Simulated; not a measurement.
# BiNH3I, PBE: a self-consistent calculation at fixed positions

Program: an electronic-structure code (development build), plane waves with its own PAW datasets. The system is an isolated atom, molecule or cluster in a periodic box.

## Input

Lengths are in Å, energies in eV and positions fractional. Keys for the starting density, mixing and convergence are left out.

```yaml
crystal:
  lattice:
    - [10.879435, 0.0, 0.0]
    - [0.0, 12.382079, 0.0]
    - [0.0, 0.0, 9.341395]
  atoms:
    - { symbol: Bi, position: [0.472894619, 0.502664964, 0.489180229] }
    - { symbol: "N", position: [0.563452854, 0.347889022, 0.51326106] }
    - { symbol: H, position: [0.574331898, 0.328425507, 0.40278162] }
    - { symbol: H, position: [0.65416014, 0.375137135, 0.552151149] }
    - { symbol: H, position: [0.521619143, 0.303869986, 0.59721838] }
    - { symbol: I, position: [0.34583986, 0.696130014, 0.444724218] }
kpoints:
  mp_grid: { grid: [1, 1, 1], shift: [0.0, 0.0, 0.0] }
magnetization:
  spin_polarized: false
scf:
  occupations: { method: gaussian, width: 0.1718 }
  lower_state_search: "off"
hamiltonian:
  pseudopotentials: { kind: paw }
  xc: pbe
basis:
  ecutwfc: 420
```

## Result

- Free energy: -20338.9829 eV per cell, -3389.8305 eV per atom (its zero depends on the PAW datasets)
- Energy extrapolated to zero smearing: -20338.8864 eV per cell
- Valence electrons: 40
- k-points at the start of the run: 1
- Spin: not polarised

Electrons near each atom are the smooth valence density's integral over a sphere (radii in Å: Bi 1.40, N 1.02, H 0.66, I 1.40). The spheres may overlap, only waves up to 11 Å⁻¹ are summed, and the values aren't ionic charges.

| Atom | Electrons |
|---|---|
| Bi 1 | 12.88 |
| N 2 | 5.38 |
| H 3 | 0.85 |
| H 4 | 0.81 |
| H 5 | 0.86 |
| I 6 | 15.09 |

Long-wave Fourier components of the smooth valence density, as its integral over the cell times exp(-iG·r), in electrons:

| h k l | d, Å | Re | Im |
|---|---|---|---|
| 0 1 0 | 12.382 | -24.0 | 9.81 |
| 1 0 0 | 10.879 | -29.8 | -12.9 |
| 0 0 1 | 9.341 | -36.0 | -5.79 |
| 1 1 0 | 8.173 | 34.6 | 1.52 |
| 1 -1 0 | 8.173 | 5.09 | 8.30 |
| 0 1 1 | 7.457 | 27.4 | -6.09 |
| 0 1 -1 | 7.457 | 16.4 | -10.7 |
| 1 0 1 | 7.087 | 22.4 | 14.6 |
| 1 0 -1 | 7.087 | 31.8 | 8.00 |
| 0 2 0 | 6.191 | -1.51 | -3.56 |
| 1 1 1 | 6.151 | -32.8 | -6.83 |
| 1 1 -1 | 6.151 | -29.8 | 3.76 |
| 1 -1 1 | 6.151 | -0.26 | -4.93 |
| 1 -1 -1 | 6.151 | -9.91 | -9.40 |

This state isn't known to be the ground state.
